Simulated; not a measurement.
# CdCuC2O6, PBE: a self-consistent calculation at fixed positions

Program: an electronic-structure code (development build), plane waves with its own PAW datasets. The cell is a known structure type with other elements put in, then strained and with its atoms displaced. It was generated, and needn't be a real material.

## Input

Lengths are in Å, energies in eV and positions fractional. Keys for the starting density, mixing and convergence are left out.

```yaml
crystal:
  lattice:
    - [2.396764, 4.065468, 0.036244]
    - [-2.350866, 4.038969, -0.010845]
    - [0.036095, -2.685475, 5.137392]
  atoms:
    - { symbol: Cd, position: [0.001983, 0.002829, 0.019902] }
    - { symbol: Cu, position: [0.490472, 0.526731, 0.498367] }
    - { symbol: C, position: [0.243792, 0.271487, 0.73447] }
    - { symbol: C, position: [0.776709, 0.755975, 0.276174] }
    - { symbol: O, position: [0.775811, 0.774987, 0.834961] }
    - { symbol: O, position: [0.305142, 0.764801, 0.853831] }
    - { symbol: O, position: [0.761716, 0.309899, 0.844152] }
    - { symbol: O, position: [0.242313, 0.219686, 0.16152] }
    - { symbol: O, position: [0.680459, 0.227365, 0.149383] }
    - { symbol: O, position: [0.222819, 0.719556, 0.180294] }
kpoints:
  mp_grid: { grid: [5, 5, 4], shift: [0.0, 0.5, 0.0] }
magnetization:
  spin_polarized: false
scf:
  occupations: { method: gaussian, width: 0.0449 }
  lower_state_search: "off"
hamiltonian:
  pseudopotentials: { kind: paw }
  xc: pbe
basis:
  ecutwfc: 420
```

## Result

- Free energy: -18740.0931 eV per cell, -1874.0093 eV per atom (its zero depends on the PAW datasets)
- Energy extrapolated to zero smearing: -18740.0877 eV per cell
- Valence electrons: 83
- k-points at the start of the run: 51
- Spin: not polarised

Electrons near each atom are the smooth valence density's integral over a sphere (radii in Å: Cd 1.40, Cu 1.40, C 1.06, O 0.95). The spheres may overlap, only waves up to 11 Å⁻¹ are summed, and the values aren't ionic charges.

| Atom | Electrons |
|---|---|
| Cd 1 | 24.19 |
| Cu 2 | 18.32 |
| C 3 | 2.80 |
| C 4 | 2.81 |
| O 5 | 5.79 |
| O 6 | 5.71 |
| O 7 | 5.61 |
| O 8 | 5.78 |
| O 9 | 5.81 |
| O 10 | 5.88 |

Long-wave Fourier components of the smooth valence density, as its integral over the cell times exp(-iG·r), in electrons:

| h k l | d, Å | Re | Im |
|---|---|---|---|
| 0 0 1 | 5.145 | 16.4 | -2.67 |
| 1 0 0 | 3.997 | -1.61 | -1.36 |
| 0 1 0 | 3.927 | -0.57 | 2.77 |
| 1 1 -1 | 3.913 | -0.46 | 3.57 |
| 0 1 -1 | 3.625 | 33.0 | -0.46 |
| 1 0 -1 | 3.602 | 33.4 | 2.55 |
| 1 1 0 | 3.597 | 33.2 | -0.81 |
| 1 0 1 | 2.844 | 21.0 | -0.43 |
| 1 1 -2 | 2.786 | 22.6 | -0.97 |
| 0 1 1 | 2.783 | 23.0 | -5.60 |
| 0 0 2 | 2.572 | 11.8 | -1.86 |
| 0 1 -2 | 2.478 | 6.89 | 5.02 |
| 1 1 1 | 2.463 | 5.94 | -0.75 |
| 1 0 -2 | 2.446 | 4.51 | 2.46 |

This state isn't known to be the ground state.
